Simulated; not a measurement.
# PbCe3, HSE06: a self-consistent calculation at fixed positions

Program: an electronic-structure code (development build), plane waves with its own PAW datasets. The cell is a known structure type with other elements put in, at an estimated volume. It was generated, and needn't be a real material.

## Input

Lengths are in Å, energies in eV and positions fractional. Keys for the starting density, mixing and convergence are left out.

```yaml
crystal:
  lattice:
    - [4.90606, 0.0, 0.0]
    - [0.0, 4.90606, 0.0]
    - [0.0, 0.0, 4.90606]
  atoms:
    - { symbol: Pb, position: [0.0, 0.0, 0.0] }
    - { symbol: Ce, position: [0.0, 0.5, 0.5] }
    - { symbol: Ce, position: [0.5, 0.0, 0.5] }
    - { symbol: Ce, position: [0.5, 0.5, 0.0] }
kpoints:
  mp_grid: { grid: [2, 2, 2], shift: [0, 0, 0] }
magnetization:
  spin_polarized: false
scf:
  occupations: { method: fermi_dirac }
hamiltonian:
  pseudopotentials: { kind: paw }
  xc: hse06
basis:
  ecutwfc: 420
```

## Result

The hybrid ran on the mesh above. Its free energy and density were then corrected to a 4×4×4 mesh, by adding the change that a PBE run showed between the two meshes.

- Free energy: -31645.8385 eV per cell, -7911.4596 eV per atom (its zero depends on the PAW datasets)
- Valence electrons: 50
- k-points at the start of the run: 4
- Spin: not polarised

Electrons near each atom are the smooth valence density's integral over a sphere (radii in Å: Pb 1.40, Ce 1.40). The spheres may overlap, only waves up to 11 Å⁻¹ are summed, and the values aren't ionic charges.

| Atom | Electrons |
|---|---|
| Pb 1 | 12.18 |
| Ce 2 | 9.34 |
| Ce 3 | 9.34 |
| Ce 4 | 9.34 |

Long-wave Fourier components of the smooth valence density, as its integral over the cell times exp(-iG·r), in electrons:

| h k l | d, Å | Re | Im |
|---|---|---|---|
| 0 0 1 | 4.906 | 2.76 | 0.00 |
| 0 1 0 | 4.906 | 2.76 | 0.00 |
| 1 0 0 | 4.906 | 2.76 | 0.00 |
| 0 1 1 | 3.469 | 3.18 | 0.00 |
| 0 1 -1 | 3.469 | 3.18 | 0.00 |
| 1 0 1 | 3.469 | 3.18 | 0.00 |
| 1 0 -1 | 3.469 | 3.18 | 0.00 |
| 1 1 0 | 3.469 | 3.18 | 0.00 |
| 1 -1 0 | 3.469 | 3.18 | 0.00 |
| 1 1 1 | 2.833 | 19.0 | 0.00 |
| 1 1 -1 | 2.833 | 19.0 | 0.00 |
| 1 -1 1 | 2.833 | 19.0 | 0.00 |
| 1 -1 -1 | 2.833 | 19.0 | 0.00 |
| 0 0 2 | 2.453 | 14.4 | 0.00 |

A later search on this cell and these settings reached a lower state, so the state above isn't the ground state.
